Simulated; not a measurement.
# Co4As4, PBE: a self-consistent calculation at fixed positions

Program: an electronic-structure code (development build), plane waves with its own PAW datasets. The cell is a known structure type with other elements put in, then strained and with its atoms displaced. It was generated, and needn't be a real material.

## Input

Lengths are in Å, energies in eV and positions fractional. Keys for the starting density, mixing and convergence are left out.

```yaml
crystal:
  lattice:
    - [5.796687, 0.026885, -0.032893]
    - [0.024374, 5.253559, -0.053486]
    - [-0.019275, -0.034572, 3.481223]
  atoms:
    - { symbol: Co, position: [0.189137, 0.010369, 0.267457] }
    - { symbol: Co, position: [0.787176, 0.005138, 0.740015] }
    - { symbol: Co, position: [0.706083, 0.510395, 0.70472] }
    - { symbol: Co, position: [0.308123, 0.496693, 0.244439] }
    - { symbol: As, position: [0.569123, 0.202729, 0.270256] }
    - { symbol: As, position: [0.43557, 0.802207, 0.733729] }
    - { symbol: As, position: [0.074638, 0.308656, 0.759882] }
    - { symbol: As, position: [0.924252, 0.69566, 0.250843] }
kpoints:
  mp_grid: { grid: [3, 4, 5], shift: [0.5, 0.0, 0.5] }
magnetization:
  spin_polarized: false
scf:
  occupations: { method: fermi_dirac }
  lower_state_search: "off"
hamiltonian:
  pseudopotentials: { kind: paw }
  xc: pbe
basis:
  ecutwfc: 420
```

## Result

- Free energy: -39930.9228 eV per cell, -4991.3654 eV per atom (its zero depends on the PAW datasets)
- Energy extrapolated to zero smearing: -39930.8320 eV per cell
- Valence electrons: 128
- k-points at the start of the run: 31
- Spin: not polarised

Electrons near each atom are the smooth valence density's integral over a sphere (radii in Å: Co 1.39, As 1.40). The spheres may overlap, only waves up to 11 Å⁻¹ are summed, and the values aren't ionic charges.

| Atom | Electrons |
|---|---|
| Co 1 | 17.08 |
| Co 2 | 17.20 |
| Co 3 | 17.34 |
| Co 4 | 17.24 |
| As 5 | 14.55 |
| As 6 | 14.48 |
| As 7 | 14.43 |
| As 8 | 14.46 |

Long-wave Fourier components of the smooth valence density, as the integral over the cell of the density times exp(-iG·r), in electrons:

| h k l | d, Å | Re | Im |
|---|---|---|---|
| 1 0 0 | 5.796 | -0.99 | 1.58 |
| 0 1 0 | 5.253 | -1.03 | -0.81 |
| 1 1 0 | 3.910 | 1.26 | -0.21 |
| 1 -1 0 | 3.875 | 6.23 | 0.91 |
| 0 0 1 | 3.481 | -7.59 | -0.46 |
| 1 0 -1 | 2.999 | 32.9 | -3.08 |
| 1 0 1 | 2.969 | -27.3 | -4.45 |
| 0 1 -1 | 2.929 | 1.67 | -1.16 |
| 2 0 0 | 2.898 | -15.4 | -1.55 |
| 0 1 1 | 2.875 | -1.59 | 0.15 |
| 1 1 -1 | 2.629 | -31.8 | 6.36 |
| 0 2 0 | 2.626 | 18.1 | -2.49 |
| 1 -1 1 | 2.599 | -32.0 | 1.01 |
| 1 -1 -1 | 2.580 | 31.4 | 8.35 |

This state isn't known to be the ground state. Spin polarisation was switched off, and a magnetic state may lie much lower.
